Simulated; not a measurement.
# Ni3Ga3Ti3, PBE: a self-consistent calculation at fixed positions

Program: an electronic-structure code (development build), plane waves with its own PAW datasets. The cell matches entry 1522447 of the Crystallography Open Database, at 0.990 times its volume per atom.

## Input

Lengths are in Å, energies in eV and positions fractional. Keys for the starting density, mixing and convergence are left out.

```yaml
crystal:
  lattice:
    - [3.387328, 5.867024, 0.0]
    - [-3.387328, 5.867024, 0.0]
    - [0.0, 0.0, 3.156125]
  atoms:
    - { symbol: Ni, position: [0.0, 0.0, 0.5] }
    - { symbol: Ni, position: [0.3333, 0.3334, 0.0] }
    - { symbol: Ni, position: [0.6667, 0.6666, 0.0] }
    - { symbol: Ga, position: [0.273, 0.727, 0.0] }
    - { symbol: Ga, position: [0.727, 0.0, 0.0] }
    - { symbol: Ga, position: [0.0, 0.273, 0.0] }
    - { symbol: Ti, position: [0.615, 0.385, 0.5] }
    - { symbol: Ti, position: [0.385, 0.0, 0.5] }
    - { symbol: Ti, position: [0.0, 0.615, 0.5] }
kpoints:
  mp_grid: { grid: [3, 3, 6], shift: [0.0, 0.0, 0.0] }
magnetization:
  spin_polarized: false
scf:
  occupations: { method: fermi_dirac, width: 0.0432 }
  lower_state_search: "off"
hamiltonian:
  pseudopotentials: { kind: paw }
  xc: pbe
basis:
  ecutwfc: 420
```

## Result

- Free energy: -36372.1527 eV per cell, -4041.3503 eV per atom (its zero depends on the PAW datasets)
- Energy extrapolated to zero smearing: -36372.1308 eV per cell
- Valence electrons: 129
- k-points at the start of the run: 16
- Spin: not polarised

Electrons near each atom are the smooth valence density's integral over a sphere (radii in Å: Ni 1.38, Ga 1.40, Ti 1.40). The spheres may overlap, only waves up to 11 Å⁻¹ are summed, and the values aren't ionic charges.

| Atom | Electrons |
|---|---|
| Ni 1 | 18.08 |
| Ni 2 | 17.89 |
| Ni 3 | 17.89 |
| Ga 4 | 12.43 |
| Ga 5 | 12.43 |
| Ga 6 | 12.43 |
| Ti 7 | 10.94 |
| Ti 8 | 10.94 |
| Ti 9 | 10.94 |

Long-wave Fourier components of the smooth valence density, as its integral over the cell times exp(-iG·r), in electrons:

| h k l | d, Å | Re | Im |
|---|---|---|---|
| 0 1 0 | 5.867 | 3.11 | 0.00 |
| 1 1 0 | 5.867 | 3.13 | 0.00 |
| 1 0 0 | 5.867 | 3.13 | 0.00 |
| 1 2 0 | 3.387 | 20.1 | 3.48 |
| 1 -1 0 | 3.387 | 20.1 | 3.48 |
| 2 1 0 | 3.387 | 20.1 | -3.48 |
| 0 0 1 | 3.156 | 19.4 | 0.00 |
| 0 2 0 | 2.933 | 0.68 | 0.00 |
| 2 2 0 | 2.933 | 0.65 | 0.00 |
| 2 0 0 | 2.933 | 0.65 | 0.00 |
| 0 1 1 | 2.780 | -16.6 | 0.00 |
| 0 1 -1 | 2.780 | -16.6 | 0.00 |
| 1 0 1 | 2.780 | -16.6 | 0.00 |
| 1 0 -1 | 2.780 | -16.6 | 0.00 |

This state isn't known to be the ground state.
